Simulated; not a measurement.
# Zr4Ge2, a composed functional: a self-consistent calculation at fixed positions

Program: an electronic-structure code (development build), plane waves with its own PAW datasets. The cell is a known structure type with other elements put in, then strained and with its atoms displaced. It was generated, and needn't be a real material.

## Input

Lengths are in Å, energies in eV and positions fractional. Keys for the starting density, mixing and convergence are left out.

```yaml
crystal:
  lattice:
    - [-0.002477, 4.124481, 0.067943]
    - [4.098483, -0.002477, 0.013708]
    - [2.024153, 1.942794, -7.132926]
  atoms:
    - { symbol: Zr, position: [0.533654, 0.008249, 0.987543] }
    - { symbol: Zr, position: [0.043477, 0.473632, 0.016857] }
    - { symbol: Zr, position: [0.297844, 0.396029, 0.309372] }
    - { symbol: Zr, position: [0.612701, 0.714938, 0.639405] }
    - { symbol: Ge, position: [0.127575, 0.182356, 0.712974] }
    - { symbol: Ge, position: [0.901985, 0.848462, 0.258435] }
kpoints:
  mp_grid: { grid: [5, 5, 3], shift: [0.5, 0.5, 0.0] }
magnetization:
  spin_polarized: false
scf:
  occupations: { method: fermi_dirac, width: 0.0144 }
  lower_state_search: "off"
hamiltonian:
  pseudopotentials: { kind: paw }
  xc: { exchange: { b88: 0.7, rpw86: 0.3 }, correlation: lyp }
basis:
  ecutwfc: 420
```

## Result

- Free energy: -25440.0944 eV per cell, -4240.0157 eV per atom (its zero depends on the PAW datasets)
- Energy extrapolated to zero smearing: -25440.0921 eV per cell
- Valence electrons: 76
- k-points at the start of the run: 38
- Spin: not polarised

Electrons near each atom are the smooth valence density's integral over a sphere (radii in Å: Zr 1.40, Ge 1.40). The spheres may overlap, only waves up to 11 Å⁻¹ are summed, and the values aren't ionic charges.

| Atom | Electrons |
|---|---|
| Zr 1 | 10.33 |
| Zr 2 | 10.50 |
| Zr 3 | 10.20 |
| Zr 4 | 9.95 |
| Ge 5 | 13.20 |
| Ge 6 | 13.45 |

Long-wave Fourier components of the smooth valence density, as its integral over the cell times exp(-iG·r), in electrons:

| h k l | d, Å | Re | Im |
|---|---|---|---|
| 0 0 1 | 7.171 | 6.70 | -2.34 |
| 1 0 0 | 3.997 | 8.58 | -4.52 |
| 0 1 0 | 3.948 | 3.18 | 0.07 |
| 0 1 1 | 3.934 | 10.7 | 0.98 |
| 1 0 1 | 3.928 | 5.24 | -4.81 |
| 0 0 2 | 3.585 | -12.6 | -6.26 |
| 1 0 -1 | 3.174 | -2.29 | 5.10 |
| 0 1 -1 | 3.122 | -7.35 | -5.14 |
| 0 1 2 | 3.101 | -2.17 | -0.60 |
| 1 0 2 | 3.072 | -8.77 | 2.80 |
| 1 -1 0 | 2.909 | 16.5 | 10.2 |
| 1 1 1 | 2.905 | 19.1 | 1.43 |
| 1 1 0 | 2.719 | -17.9 | 2.96 |
| 1 -1 -1 | 2.713 | -11.2 | 0.42 |

This state isn't known to be the ground state.
